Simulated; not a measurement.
# V2Sn2Mg2, r2SCAN: a self-consistent calculation at fixed positions

Program: an electronic-structure code (development build), plane waves with its own PAW datasets. The cell is a known structure type with other elements put in, then strained and with its atoms displaced. It was generated, and needn't be a real material.

## Input

Lengths are in Å, energies in eV and positions fractional. Keys for the starting density, mixing and convergence are left out.

```yaml
crystal:
  lattice:
    - [4.13569, -0.046706, -0.087549]
    - [-0.046706, 4.199668, 0.025838]
    - [-0.144489, 0.042642, 7.001676]
  atoms:
    - { symbol: V, position: [0.755684, 0.256147, 0.504506] }
    - { symbol: V, position: [0.254472, 0.808949, 0.511532] }
    - { symbol: Sn, position: [0.266065, 0.239621, 0.747364] }
    - { symbol: Sn, position: [0.70139, 0.741893, 0.25695] }
    - { symbol: Mg, position: [0.292121, 0.237221, 0.143443] }
    - { symbol: Mg, position: [0.758156, 0.766284, 0.838075] }
kpoints:
  mp_grid: { grid: [4, 4, 3], shift: [0.0, 0.0, 0.0] }
magnetization:
  spin_polarized: false
scf:
  occupations: { method: fermi_dirac }
  lower_state_search: "off"
hamiltonian:
  pseudopotentials: { kind: paw }
  xc: r2scan
basis:
  ecutwfc: 500
```

## Result

- Free energy: -21763.6191 eV per cell, -3627.2698 eV per atom (its zero depends on the PAW datasets)
- Energy extrapolated to zero smearing: -21763.5435 eV per cell
- Valence electrons: 74
- k-points at the start of the run: 26
- Spin: not polarised

Electrons near each atom are the smooth valence density's integral over a sphere (radii in Å: V 1.40, Sn 1.40, Mg 1.40). The spheres may overlap, only waves up to 11 Å⁻¹ are summed, and the values aren't ionic charges.

| Atom | Electrons |
|---|---|
| V 1 | 12.11 |
| V 2 | 12.15 |
| Sn 3 | 12.65 |
| Sn 4 | 12.55 |
| Mg 5 | 8.92 |
| Mg 6 | 8.89 |

Long-wave Fourier components of the smooth valence density, as its integral over the cell times exp(-iG·r), in electrons:

| h k l | d, Å | Re | Im |
|---|---|---|---|
| 0 0 1 | 6.997 | -13.9 | 1.81 |
| 0 1 0 | 4.199 | 4.97 | -0.69 |
| 1 0 0 | 4.132 | -5.80 | -0.15 |
| 1 0 -1 | 3.625 | -7.61 | -4.63 |
| 0 1 1 | 3.619 | 3.81 | 1.19 |
| 0 1 -1 | 3.582 | -8.30 | -1.85 |
| 0 0 2 | 3.498 | -5.30 | -1.96 |
| 1 0 1 | 3.495 | 5.32 | 2.91 |
| 1 -1 0 | 2.978 | 13.6 | -4.15 |
| 1 1 0 | 2.913 | -13.7 | -3.96 |
| 1 -1 -1 | 2.779 | 21.0 | 1.19 |
| 1 0 -2 | 2.727 | 17.1 | -3.00 |
| 1 1 -1 | 2.710 | -19.3 | 5.21 |
| 1 -1 1 | 2.703 | 23.0 | 1.48 |

This state isn't known to be the ground state.
